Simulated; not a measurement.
# CoMn, PBE: a self-consistent calculation at fixed positions

Program: an electronic-structure code (development build), plane waves with its own PAW datasets. The cell is a known structure type with other elements put in, at an estimated volume. It was generated, and needn't be a real material.

## Input

Lengths are in Å, energies in eV and positions fractional. Keys for the starting density, mixing and convergence are left out.

```yaml
crystal:
  lattice:
    - [2.98339823, 0.0, 0.0]
    - [0.0, 2.98339823, 0.0]
    - [0.0, 0.0, 2.98339823]
  atoms:
    - { symbol: Co, position: [0.0, 0.0, 0.0], spin: 2.78, spin_axis: [0.0, 0.0, 1.0] }
    - { symbol: Mn, position: [0.5, 0.5, 0.5], spin: 4.17, spin_axis: [1.0, 0.0, 0.0] }
kpoints:
  mp_grid: { grid: [6, 6, 6], shift: [0.5, 0.5, 0.5] }
magnetization:
  noncollinear: true
  spin_orbit: false
scf:
  occupations: { method: fermi_dirac }
hamiltonian:
  pseudopotentials: { kind: paw }
  xc: pbe
basis:
  ecutwfc: 420
```

## Result

The moments were held by a constraint that the input above leaves out: spin_locking {"lock_directions": true}.

- Free energy: -9024.6314 eV per cell, -4512.3157 eV per atom (its zero depends on the PAW datasets)
- Energy extrapolated to zero smearing: -9024.5962 eV per cell
- Valence electrons: 32
- k-points at the start of the run: 10
- Spin: spinor wavefunctions
- Total spin moment of the cell: about (3.4, 0.0, 1.1) μB

Electrons near each atom are the smooth valence density's integral over a sphere (radii in Å: Co 1.39, Mn 1.40). The spheres may overlap, only waves up to 11 Å⁻¹ are summed, and the values aren't ionic charges. The spin moments are the program's own, under a smooth weight round each atom that overlaps its neighbours', so an atom can show some of a neighbour's spin and they needn't add up to the total.

| Atom | Electrons | Spin moment (x, y, z), μB |
|---|---|---|
| Co 1 | 16.70 | 0.08, 0.00, 1.13 |
| Mn 2 | 14.48 | 3.15, 0.00, 0.00 |

Long-wave Fourier components of the smooth valence density, as its integral over the cell times exp(-iG·r), in electrons:

| h k l | d, Å | Re | Im |
|---|---|---|---|
| 0 0 1 | 2.983 | 2.22 | 0.00 |
| 0 1 0 | 2.983 | 2.22 | 0.00 |
| 1 0 0 | 2.983 | 2.22 | 0.00 |
| 0 1 1 | 2.110 | 17.8 | 0.00 |
| 0 1 -1 | 2.110 | 17.8 | 0.00 |
| 1 0 1 | 2.110 | 17.8 | 0.00 |
| 1 0 -1 | 2.110 | 17.8 | 0.00 |
| 1 1 0 | 2.110 | 17.8 | 0.00 |
| 1 -1 0 | 2.110 | 17.8 | 0.00 |
| 1 1 1 | 1.722 | 1.93 | 0.00 |
| 1 1 -1 | 1.722 | 1.93 | 0.00 |
| 1 -1 1 | 1.722 | 1.93 | 0.00 |
| 1 -1 -1 | 1.722 | 1.93 | 0.00 |
| 0 0 2 | 1.492 | 12.2 | 0.00 |
